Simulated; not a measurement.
# La3Mg3Au3, a composed functional: a self-consistent calculation at fixed positions

Program: an electronic-structure code (development build), plane waves with its own PAW datasets. The cell is strained, with displaced atoms. It was generated, and needn't be a real material.

## Input

Lengths are in Å, energies in eV and positions fractional. Keys for the starting density, mixing and convergence are left out.

```yaml
crystal:
  lattice:
    - [8.131543, 0.195823, -0.007722]
    - [-3.896184, 6.596906, 0.207779]
    - [-0.004214, 0.128479, 4.372882]
  atoms:
    - { symbol: La, position: [0.595751, 0.019981, 0.028349] }
    - { symbol: La, position: [0.432675, 0.454804, 0.03572] }
    - { symbol: La, position: [0.017004, 0.604388, 0.98493] }
    - { symbol: Mg, position: [0.244654, 0.998916, 0.500905] }
    - { symbol: Mg, position: [0.775823, 0.770628, 0.507834] }
    - { symbol: Mg, position: [0.980019, 0.22038, 0.52026] }
    - { symbol: Au, position: [0.308343, 0.632459, 0.528487] }
    - { symbol: Au, position: [0.661756, 0.333573, 0.511004] }
    - { symbol: Au, position: [0.992804, 0.979497, 0.96007] }
kpoints:
  mp_grid: { grid: [3, 3, 4], shift: [0.0, 0.0, 0.0] }
magnetization:
  spin_polarized: false
scf:
  occupations: { method: gaussian, width: 0.1385 }
  lower_state_search: "off"
hamiltonian:
  pseudopotentials: { kind: paw }
  xc: { exchange: { rpbe: 0.52, rpw86: 0.48 }, correlation: lda }
basis:
  ecutwfc: 420
```

## Result

- Free energy: -64738.2900 eV per cell, -7193.1433 eV per atom (its zero depends on the PAW datasets)
- Energy extrapolated to zero smearing: -64738.2572 eV per cell
- Valence electrons: 120
- k-points at the start of the run: 19
- Spin: not polarised

Electrons near each atom are the smooth valence density's integral over a sphere (radii in Å: La 1.40, Mg 1.40, Au 1.40). The spheres may overlap, only waves up to 11 Å⁻¹ are summed, and the values aren't ionic charges.

| Atom | Electrons |
|---|---|
| La 1 | 8.21 |
| La 2 | 8.23 |
| La 3 | 8.24 |
| Mg 4 | 8.93 |
| Mg 5 | 9.01 |
| Mg 6 | 8.98 |
| Au 7 | 17.95 |
| Au 8 | 17.91 |
| Au 9 | 17.96 |

Long-wave Fourier components of the smooth valence density, as its integral over the cell times exp(-iG·r), in electrons:

| h k l | d, Å | Re | Im |
|---|---|---|---|
| 1 0 0 | 7.099 | 6.32 | 0.83 |
| 1 -1 0 | 6.794 | 4.69 | -0.89 |
| 0 1 0 | 6.680 | 2.27 | 1.97 |
| 0 0 1 | 4.367 | -20.7 | 7.00 |
| 2 -1 0 | 4.062 | 28.7 | 6.13 |
| 1 1 0 | 3.989 | 32.9 | 6.75 |
| 1 -2 0 | 3.826 | 25.7 | -12.1 |
| 1 0 1 | 3.767 | 13.6 | 6.57 |
| 0 1 1 | 3.760 | 13.5 | 5.98 |
| 1 -1 -1 | 3.732 | 14.5 | -2.00 |
| 1 0 -1 | 3.674 | 11.4 | -4.52 |
| 1 -1 1 | 3.618 | 12.1 | 1.09 |
| 0 1 -1 | 3.559 | 16.2 | 3.12 |
| 2 0 0 | 3.550 | 0.22 | -0.04 |

This state isn't known to be the ground state.
